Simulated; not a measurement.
# LuBPd3, r2SCAN with spin-orbit coupling: a self-consistent calculation at fixed positions

Program: an electronic-structure code (development build), plane waves with its own PAW datasets. The cell is a known structure type with other elements put in, at an estimated volume. It was generated, and needn't be a real material.

## Input

Lengths are in Å, energies in eV and positions fractional. Keys for the starting density, mixing and convergence are left out.

```yaml
crystal:
  lattice:
    - [4.12588, 0.0, 0.0]
    - [0.0, 4.12588, 0.0]
    - [0.0, 0.0, 4.12588]
  atoms:
    - { symbol: Lu, position: [0.0, 0.0, 0.0] }
    - { symbol: B, position: [0.5, 0.5, 0.5] }
    - { symbol: Pd, position: [0.0, 0.5, 0.5], spin: 1, spin_axis: [0.0, 0.0, 1.0] }
    - { symbol: Pd, position: [0.5, 0.0, 0.5], spin: 1, spin_axis: [0.0, 0.0, 1.0] }
    - { symbol: Pd, position: [0.5, 0.5, 0.0], spin: 1, spin_axis: [0.0, 0.0, 1.0] }
kpoints:
  mp_grid: { grid: [4, 4, 4], shift: [0.5, 0.5, 0.5] }
magnetization:
  noncollinear: true
  spin_orbit: true
scf:
  occupations: { method: fermi_dirac }
hamiltonian:
  pseudopotentials: { kind: paw_fr }
  xc: r2scan
basis:
  ecutwfc: 500
```

## Result

- Free energy: -35813.6961 eV per cell, -7162.7392 eV per atom (its zero depends on the PAW datasets)
- Energy extrapolated to zero smearing: -35813.6486 eV per cell
- Valence electrons: 82
- k-points at the start of the run: 6
- Spin: spinor wavefunctions, with every site's spin moment under 0.01 μB

Electrons near each atom are the smooth valence density's integral over a sphere (radii in Å: Lu 1.40, B 1.15, Pd 1.40). The spheres may overlap, only waves up to 11 Å⁻¹ are summed, and the values aren't ionic charges.

| Atom | Electrons |
|---|---|
| Lu 1 | 22.90 |
| B 2 | 3.48 |
| Pd 3 | 17.73 |
| Pd 4 | 17.73 |
| Pd 5 | 17.73 |

Long-wave Fourier components of the smooth valence density, as its integral over the cell times exp(-iG·r), in electrons:

| h k l | d, Å | Re | Im |
|---|---|---|---|
| 0 0 1 | 4.126 | 3.84 | 0.00 |
| 0 1 0 | 4.126 | 3.84 | 0.00 |
| 1 0 0 | 4.126 | 3.84 | 0.00 |
| 0 1 1 | 2.917 | 6.74 | 0.00 |
| 0 1 -1 | 2.917 | 6.74 | 0.00 |
| 1 0 1 | 2.917 | 6.74 | 0.00 |
| 1 0 -1 | 2.917 | 6.74 | 0.00 |
| 1 1 0 | 2.917 | 6.74 | 0.00 |
| 1 -1 0 | 2.917 | 6.74 | 0.00 |
| 1 1 1 | 2.382 | 41.7 | 0.00 |
| 1 1 -1 | 2.382 | 41.7 | 0.00 |
| 1 -1 1 | 2.382 | 41.7 | 0.00 |
| 1 -1 -1 | 2.382 | 41.7 | 0.00 |
| 0 0 2 | 2.063 | 36.7 | 0.00 |

This state isn't known to be the ground state.
